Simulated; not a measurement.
# Cu2N8Mn3, PBE: a self-consistent calculation at fixed positions

Program: an electronic-structure code (development build), plane waves with its own PAW datasets. The cell is a known structure type with other elements put in, then strained and with its atoms displaced. It was generated, and needn't be a real material.

## Input

Lengths are in Å, energies in eV and positions fractional. Keys for the starting density, mixing and convergence are left out.

```yaml
crystal:
  lattice:
    - [5.00788, 2.73195, 0.040093]
    - [5.015347, -2.744797, -0.009626]
    - [1.157559, -0.043672, -4.861973]
  atoms:
    - { symbol: Cu, position: [0.291694, 0.281375, 0.552763] }
    - { symbol: Cu, position: [0.707583, 0.726315, 0.430974] }
    - { symbol: "N", position: [0.345225, 0.895517, 0.636106] }
    - { symbol: "N", position: [0.113145, 0.656915, 0.373973] }
    - { symbol: "N", position: [0.64944, 0.120538, 0.356224] }
    - { symbol: "N", position: [0.888033, 0.357066, 0.623609] }
    - { symbol: "N", position: [0.089169, 0.099443, 0.146461] }
    - { symbol: "N", position: [0.910081, 0.883808, 0.866398] }
    - { symbol: "N", position: [0.395901, 0.399234, 0.899569] }
    - { symbol: "N", position: [0.609345, 0.602073, 0.100239] }
    - { symbol: Mn, position: [0.26002, 0.742032, 0.011856] }
    - { symbol: Mn, position: [0.741753, 0.254172, 0.009908] }
    - { symbol: Mn, position: [0.002279, 0.004428, 0.500824] }
kpoints:
  mp_grid: { grid: [4, 4, 4], shift: [0.5, 0.5, 0.0] }
magnetization:
  spin_polarized: false
scf:
  occupations: { method: fermi_dirac }
  lower_state_search: "off"
hamiltonian:
  pseudopotentials: { kind: paw }
  xc: pbe
basis:
  ecutwfc: 420
```

## Result

- Free energy: -28008.5883 eV per cell, -2154.5068 eV per atom (its zero depends on the PAW datasets)
- Energy extrapolated to zero smearing: -28008.4002 eV per cell
- Valence electrons: 123
- k-points at the start of the run: 32
- Spin: not polarised

Electrons near each atom are the smooth valence density's integral over a sphere (radii in Å: Cu 1.40, N 1.02, Mn 1.40). The spheres may overlap, only waves up to 11 Å⁻¹ are summed, and the values aren't ionic charges.

| Atom | Electrons |
|---|---|
| Cu 1 | 19.12 |
| Cu 2 | 19.03 |
| N 3 | 4.80 |
| N 4 | 4.81 |
| N 5 | 4.87 |
| N 6 | 4.75 |
| N 7 | 4.86 |
| N 8 | 4.72 |
| N 9 | 4.71 |
| N 10 | 4.75 |
| Mn 11 | 16.20 |
| Mn 12 | 16.24 |
| Mn 13 | 16.11 |

Long-wave Fourier components of the smooth valence density, as its integral over the cell times exp(-iG·r), in electrons:

| h k l | d, Å | Re | Im |
|---|---|---|---|
| 1 1 0 | 4.879 | 14.0 | 0.35 |
| 0 0 1 | 4.865 | -17.7 | -3.64 |
| 1 0 0 | 4.779 | 4.51 | -0.17 |
| 0 1 0 | 4.772 | 7.11 | 0.06 |
| 1 1 1 | 3.922 | 37.1 | -0.55 |
| 0 1 1 | 3.647 | 2.09 | 0.80 |
| 1 0 1 | 3.586 | 4.81 | 1.59 |
| 1 0 -1 | 3.256 | -18.1 | 0.64 |
| 0 1 -1 | 3.209 | -18.9 | 1.35 |
| 1 1 -1 | 3.108 | 40.4 | 0.98 |
| 2 1 0 | 2.798 | 26.3 | -1.25 |
| 1 2 0 | 2.795 | 24.7 | -1.62 |
| 1 -1 0 | 2.738 | 18.1 | 0.16 |
| 1 2 1 | 2.672 | -31.4 | -0.04 |

This state isn't known to be the ground state.
